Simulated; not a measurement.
# TiCs2Br6, PBE: a self-consistent calculation at fixed positions

Program: an electronic-structure code (development build), plane waves with its own PAW datasets. The cell is a known structure type with other elements put in, at an estimated volume. It was generated, and needn't be a real material.

## Input

Lengths are in Å, energies in eV and positions fractional. Keys for the starting density, mixing and convergence are left out.

```yaml
crystal:
  lattice:
    - [0.0, 5.084371, 5.084371]
    - [5.084371, 0.0, 5.084371]
    - [5.084371, 5.084371, 0.0]
  atoms:
    - { symbol: Ti, position: [0.0, 0.0, 0.0] }
    - { symbol: Cs, position: [0.25, 0.25, 0.25] }
    - { symbol: Cs, position: [0.75, 0.75, 0.75] }
    - { symbol: Br, position: [0.765, 0.235, 0.235] }
    - { symbol: Br, position: [0.235, 0.765, 0.235] }
    - { symbol: Br, position: [0.235, 0.765, 0.765] }
    - { symbol: Br, position: [0.765, 0.235, 0.765] }
    - { symbol: Br, position: [0.235, 0.235, 0.765] }
    - { symbol: Br, position: [0.765, 0.765, 0.235] }
kpoints:
  mp_grid: { grid: [3, 3, 3], shift: [0.0, 0.0, 0.0] }
magnetization:
  spin_polarized: false
scf:
  occupations: { method: gaussian, width: 0.0553 }
  lower_state_search: "off"
hamiltonian:
  pseudopotentials: { kind: paw }
  xc: pbe
basis:
  ecutwfc: 420
```

## Result

- Free energy: -30552.8483 eV per cell, -3394.7609 eV per atom (its zero depends on the PAW datasets)
- Energy extrapolated to zero smearing: -30552.8483 eV per cell
- Valence electrons: 72
- k-points at the start of the run: 4
- Spin: not polarised

Electrons near each atom are the smooth valence density's integral over a sphere (radii in Å: Ti 1.40, Cs 1.40, Br 1.40). The spheres may overlap, only waves up to 11 Å⁻¹ are summed, and the values aren't ionic charges.

| Atom | Electrons |
|---|---|
| Ti 1 | 11.35 |
| Cs 2 | 6.71 |
| Cs 3 | 6.71 |
| Br 4 | 6.18 |
| Br 5 | 6.18 |
| Br 6 | 6.18 |
| Br 7 | 6.18 |
| Br 8 | 6.18 |
| Br 9 | 6.18 |

Long-wave Fourier components of the smooth valence density, as its integral over the cell times exp(-iG·r), in electrons:

| h k l | d, Å | Re | Im |
|---|---|---|---|
| 0 0 1 | 5.871 | 13.3 | 0.00 |
| 0 1 0 | 5.871 | 13.3 | 0.00 |
| 1 0 0 | 5.871 | 13.3 | 0.00 |
| 1 1 1 | 5.871 | 13.3 | 0.00 |
| 0 1 1 | 5.084 | 8.44 | 0.00 |
| 1 0 1 | 5.084 | 8.44 | 0.00 |
| 1 1 0 | 5.084 | 8.44 | 0.00 |
| 0 1 -1 | 3.595 | 8.92 | 0.00 |
| 1 0 -1 | 3.595 | 8.92 | 0.00 |
| 1 1 2 | 3.595 | 8.92 | 0.00 |
| 1 2 1 | 3.595 | 8.92 | 0.00 |
| 1 -1 0 | 3.595 | 8.92 | 0.00 |
| 2 1 1 | 3.595 | 8.92 | 0.00 |
| 0 1 2 | 3.066 | 6.75 | 0.00 |

This state isn't known to be the ground state.
